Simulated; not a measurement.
# V2P2, r2SCAN: a self-consistent calculation at fixed positions

Program: an electronic-structure code (development build), plane waves with its own PAW datasets. The cell is strained, with displaced atoms. It was generated, and needn't be a real material.

## Input

Lengths are in Å, energies in eV and positions fractional. Keys for the starting density, mixing and convergence are left out.

```yaml
crystal:
  lattice:
    - [1.589851, 2.749067, 0.000963]
    - [-1.593221, 2.751012, 0.011494]
    - [-0.020599, 0.014067, 6.226577]
  atoms:
    - { symbol: V, position: [0.027235, 0.963387, 0.011275] }
    - { symbol: V, position: [0.020865, 0.005192, 0.508124] }
    - { symbol: P, position: [0.371332, 0.246118, 0.259082] }
    - { symbol: P, position: [0.661092, 0.718543, 0.681271] }
kpoints:
  mp_grid: { grid: [6, 6, 3], shift: [0.5, 0.5, 0.0] }
magnetization:
  spin_polarized: false
scf:
  occupations: { method: fermi_dirac }
  lower_state_search: "off"
hamiltonian:
  pseudopotentials: { kind: paw }
  xc: r2scan
basis:
  ecutwfc: 500
```

## Result

- Free energy: -7353.9166 eV per cell, -1838.4792 eV per atom (its zero depends on the PAW datasets)
- Energy extrapolated to zero smearing: -7353.8768 eV per cell
- Valence electrons: 36
- k-points at the start of the run: 54
- Spin: not polarised

Electrons near each atom are the smooth valence density's integral over a sphere (radii in Å: V 1.40, P 1.39). The spheres may overlap, only waves up to 11 Å⁻¹ are summed, and the values aren't ionic charges.

| Atom | Electrons |
|---|---|
| V 1 | 12.22 |
| V 2 | 13.34 |
| P 3 | 5.07 |
| P 4 | 5.40 |

Long-wave Fourier components of the smooth valence density, as the integral over the cell of the density times exp(-iG·r), in electrons:

| h k l | d, Å | Re | Im |
|---|---|---|---|
| 0 0 1 | 6.226 | -1.93 | -0.58 |
| 0 0 2 | 3.113 | 13.8 | -3.53 |
| 0 1 0 | 2.756 | 15.2 | 1.51 |
| 1 0 0 | 2.753 | 13.7 | -2.17 |
| 1 1 0 | 2.750 | 13.3 | -0.88 |
| 0 1 1 | 2.528 | -2.20 | 1.09 |
| 1 0 -1 | 2.522 | 1.84 | -0.71 |
| 1 1 1 | 2.520 | 1.87 | 1.85 |
| 1 0 1 | 2.515 | -1.53 | -0.56 |
| 0 1 -1 | 2.513 | 1.76 | 1.82 |
| 1 1 -1 | 2.511 | -1.12 | 1.97 |
| 0 0 3 | 2.075 | 0.46 | 0.01 |
| 0 1 2 | 2.072 | 12.2 | -0.05 |
| 1 0 -2 | 2.066 | 11.8 | -0.38 |

This state isn't known to be the ground state.
